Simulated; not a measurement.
# CsCdCl3, PBE: a self-consistent calculation at fixed positions

Program: an electronic-structure code (development build), plane waves with its own PAW datasets. The cell is a known structure type with other elements put in, at an estimated volume. It was generated, and needn't be a real material.

## Input

Lengths are in Å, energies in eV and positions fractional. Keys for the starting density, mixing and convergence are left out.

```yaml
crystal:
  lattice:
    - [5.421068, 0.0, 0.0]
    - [0.0, 5.421068, 0.0]
    - [0.0, 0.0, 5.421068]
  atoms:
    - { symbol: Cs, position: [0.0, 0.0, 0.0] }
    - { symbol: Cd, position: [0.5, 0.5, 0.5] }
    - { symbol: Cl, position: [0.0, 0.5, 0.5] }
    - { symbol: Cl, position: [0.5, 0.0, 0.5] }
    - { symbol: Cl, position: [0.5, 0.5, 0.0] }
kpoints:
  mp_grid: { grid: [4, 4, 4], shift: [0.0, 0.0, 0.0] }
magnetization:
  spin_polarized: false
scf:
  occupations: { method: fermi_dirac }
  lower_state_search: "off"
hamiltonian:
  pseudopotentials: { kind: paw }
  xc: pbe
basis:
  ecutwfc: 420
```

## Result

- Free energy: -17171.1268 eV per cell, -3434.2254 eV per atom (its zero depends on the PAW datasets)
- Energy extrapolated to zero smearing: -17171.1268 eV per cell
- Valence electrons: 50
- k-points at the start of the run: 10
- Spin: not polarised

Electrons near each atom are the smooth valence density's integral over a sphere (radii in Å: Cs 1.40, Cd 1.40, Cl 1.28). The spheres may overlap, only waves up to 11 Å⁻¹ are summed, and the values aren't ionic charges.

| Atom | Electrons |
|---|---|
| Cs 1 | 6.68 |
| Cd 2 | 18.47 |
| Cl 3 | 6.19 |
| Cl 4 | 6.19 |
| Cl 5 | 6.19 |

Long-wave Fourier components of the smooth valence density, as its integral over the cell times exp(-iG·r), in electrons:

| h k l | d, Å | Re | Im |
|---|---|---|---|
| 0 0 1 | 5.421 | -16.8 | 0.00 |
| 0 1 0 | 5.421 | -16.8 | 0.00 |
| 1 0 0 | 5.421 | -16.8 | 0.00 |
| 0 1 1 | 3.833 | 15.0 | 0.00 |
| 0 1 -1 | 3.833 | 15.0 | 0.00 |
| 1 0 1 | 3.833 | 15.0 | 0.00 |
| 1 0 -1 | 3.833 | 15.0 | 0.00 |
| 1 1 0 | 3.833 | 15.0 | 0.00 |
| 1 -1 0 | 3.833 | 15.0 | 0.00 |
| 1 1 1 | 3.130 | 0.70 | 0.00 |
| 1 1 -1 | 3.130 | 0.70 | 0.00 |
| 1 -1 1 | 3.130 | 0.70 | 0.00 |
| 1 -1 -1 | 3.130 | 0.70 | 0.00 |
| 0 0 2 | 2.711 | 23.8 | 0.00 |

This state isn't known to be the ground state.
